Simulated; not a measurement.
# Ti2Sc2Si2O10, a composed functional +U: a self-consistent calculation at fixed positions

Program: an electronic-structure code (development build), plane waves with its own PAW datasets. The cell is a known structure type with other elements put in, at an estimated volume. It was generated, and needn't be a real material.

## Input

Lengths are in Å, energies in eV and positions fractional. Keys for the starting density, mixing and convergence are left out.

```yaml
crystal:
  lattice:
    - [-6.8306124, 0.0, 0.0]
    - [-1.2771632, -4.22904111, 2.91204879]
    - [-1.2771632, 4.22904111, 2.91204879]
  atoms:
    - { symbol: Ti, position: [0.5, 0.5, 0.5] }
    - { symbol: Ti, position: [0.0, 0.5, 0.5] }
    - { symbol: Sc, position: [0.75, 0.83078, 0.16922] }
    - { symbol: Sc, position: [0.25, 0.16922, 0.83078] }
    - { symbol: Si, position: [0.25, 0.8176, 0.1824] }
    - { symbol: Si, position: [0.75, 0.1824, 0.8176] }
    - { symbol: O, position: [0.25, 0.4295, 0.5705] }
    - { symbol: O, position: [0.75, 0.5705, 0.4295] }
    - { symbol: O, position: [0.0888, 0.1183, 0.2509] }
    - { symbol: O, position: [0.4112, 0.7491, 0.8817] }
    - { symbol: O, position: [0.9112, 0.8817, 0.7491] }
    - { symbol: O, position: [0.5888, 0.2509, 0.1183] }
    - { symbol: O, position: [0.6183, 0.1864, 0.6078] }
    - { symbol: O, position: [0.8817, 0.3922, 0.8136] }
    - { symbol: O, position: [0.3817, 0.8136, 0.3922] }
    - { symbol: O, position: [0.1183, 0.6078, 0.1864] }
kpoints:
  mp_grid: { grid: [3, 4, 4], shift: [0.0, 0.5, 0.5] }
magnetization:
  spin_polarized: false
scf:
  occupations: { method: gaussian, width: 0.0271 }
  lower_state_search: "off"
hamiltonian:
  pseudopotentials: { kind: paw }
  xc: { exchange: { rpbe: 0.69, slater: 0.31 }, correlation: lyp }
  hubbard:
    projectors: all-electron-ortho-atomic
    sites: [{ species: Ti, l: d, u_eff: 2.65 }]
basis:
  ecutwfc: 420
```

## Result

- Free energy: -16098.1988 eV per cell, -1006.1374 eV per atom (its zero depends on the PAW datasets)
- Energy extrapolated to zero smearing: -16098.1973 eV per cell
- Valence electrons: 114
- k-points at the start of the run: 16
- Spin: not polarised

Electrons near each atom are the smooth valence density's integral over a sphere (radii in Å: Ti 1.40, Sc 1.40, Si 1.40, O 0.95). The spheres may overlap, only waves up to 11 Å⁻¹ are summed, and the values aren't ionic charges.

| Atom | Electrons |
|---|---|
| Ti 1 | 12.65 |
| Ti 2 | 12.65 |
| Sc 3 | 9.48 |
| Sc 4 | 9.48 |
| Si 5 | 8.07 |
| Si 6 | 8.07 |
| O 7 | 5.89 |
| O 8 | 5.89 |
| O 9 | 5.93 |
| O 10 | 5.93 |
| O 11 | 5.93 |
| O 12 | 5.93 |
| O 13 | 5.93 |
| O 14 | 5.93 |
| O 15 | 5.93 |
| O 16 | 5.93 |

Eigenvalues of the Hubbard occupation matrices (for one spin):

- Ti 1 3d: 0.14 0.22 0.24 0.25 0.31
- Ti 2 3d: 0.14 0.22 0.24 0.25 0.31

Long-wave Fourier components of the smooth valence density, as its integral over the cell times exp(-iG·r), in electrons:

| h k l | d, Å | Re | Im |
|---|---|---|---|
| 0 0 1 | 4.797 | -15.0 | 0.00 |
| 0 1 0 | 4.797 | -15.0 | 0.00 |
| 1 0 1 | 4.614 | 4.56 | 0.00 |
| 1 1 0 | 4.614 | -4.56 | 0.00 |
| 0 1 -1 | 4.229 | 9.36 | 0.00 |
| 1 1 -1 | 3.503 | -0.74 | 0.00 |
| 1 -1 1 | 3.503 | 0.74 | 0.00 |
| 1 0 -1 | 3.314 | 0.06 | 0.00 |
| 1 -1 0 | 3.314 | -0.06 | 0.00 |
| 2 0 1 | 3.138 | -27.7 | 0.00 |
| 2 1 0 | 3.138 | -27.7 | 0.00 |
| 2 0 0 | 3.128 | -0.12 | 0.00 |
| 0 1 1 | 2.912 | 29.8 | 0.00 |
| 2 1 1 | 2.753 | -7.92 | 0.00 |

This state isn't known to be the ground state.
